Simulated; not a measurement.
# ThTi2O6, r2SCAN +U: a self-consistent calculation at fixed positions

Program: an electronic-structure code (development build), plane waves with its own PAW datasets. The cell matches entry 9006639 of the Crystallography Open Database, at 0.991 times its volume per atom.

## Input

Lengths are in Å, energies in eV and positions fractional. Keys for the starting density, mixing and convergence are left out.

```yaml
crystal:
  lattice:
    - [4.89217497, 1.90562528, 0.0]
    - [4.89217497, -1.90562528, 0.0]
    - [3.37926961, 0.0, -6.14177823]
  atoms:
    - { symbol: Th, position: [0.0, 0.0, 0.0] }
    - { symbol: Ti, position: [0.8236, 0.8236, 0.6052], spin: 1.0 }
    - { symbol: Ti, position: [0.1764, 0.1764, 0.3948], spin: 1.0 }
    - { symbol: O, position: [0.98, 0.98, 0.685] }
    - { symbol: O, position: [0.02, 0.02, 0.315] }
    - { symbol: O, position: [0.66, 0.66, 0.885] }
    - { symbol: O, position: [0.34, 0.34, 0.115] }
    - { symbol: O, position: [0.283, 0.283, 0.59] }
    - { symbol: O, position: [0.717, 0.717, 0.41] }
kpoints:
  mp_grid: { grid: [5, 5, 3], shift: [0.0, 0.0, 0.5] }
magnetization:
  spin_polarized: true
scf:
  occupations: { method: gaussian, width: 0.0123 }
  lower_state_search: "off"
hamiltonian:
  pseudopotentials: { kind: paw }
  xc: r2scan
  hubbard:
    projectors: all-electron-ortho-atomic
    sites: [{ species: Ti, l: d, u_eff: 1.11 }]
basis:
  ecutwfc: 500
```

## Result

- Free energy: -21679.8411 eV per cell, -2408.8712 eV per atom (its zero depends on the PAW datasets)
- Energy extrapolated to zero smearing: -21679.8411 eV per cell
- Valence electrons: 72
- k-points at the start of the run: 24
- Spin: collinear, with every site's spin moment under 0.01 μB

Electrons near each atom are the smooth valence density's integral over a sphere (radii in Å: Th 1.40, Ti 1.40, O 0.95). The spheres may overlap, only waves up to 11 Å⁻¹ are summed, and the values aren't ionic charges.

| Atom | Electrons |
|---|---|
| Th 1 | 8.59 |
| Ti 2 | 12.07 |
| Ti 3 | 12.07 |
| O 4 | 5.82 |
| O 5 | 5.82 |
| O 6 | 5.82 |
| O 7 | 5.82 |
| O 8 | 5.80 |
| O 9 | 5.80 |

Long-wave Fourier components of the smooth valence density, as its integral over the cell times exp(-iG·r), in electrons:

| h k l | d, Å | Re | Im |
|---|---|---|---|
| 0 0 1 | 6.142 | -13.0 | 0.00 |
| 1 1 1 | 4.750 | 9.32 | 0.00 |
| 1 1 0 | 4.286 | -8.07 | 0.00 |
| 0 1 0 | 3.483 | 14.4 | 0.00 |
| 1 0 0 | 3.483 | 14.4 | 0.00 |
| 1 1 2 | 3.386 | 17.8 | 0.00 |
| 0 1 1 | 3.321 | -16.6 | 0.00 |
| 1 0 1 | 3.321 | -16.6 | 0.00 |
| 0 0 2 | 3.071 | 6.31 | 0.00 |
| 1 1 -1 | 2.917 | 16.3 | 0.00 |
| 0 1 -1 | 2.803 | 1.93 | 0.00 |
| 1 0 -1 | 2.803 | 1.93 | 0.00 |
| 0 1 2 | 2.566 | -5.11 | 0.00 |
| 1 0 2 | 2.566 | -5.11 | 0.00 |

This state isn't known to be the ground state.
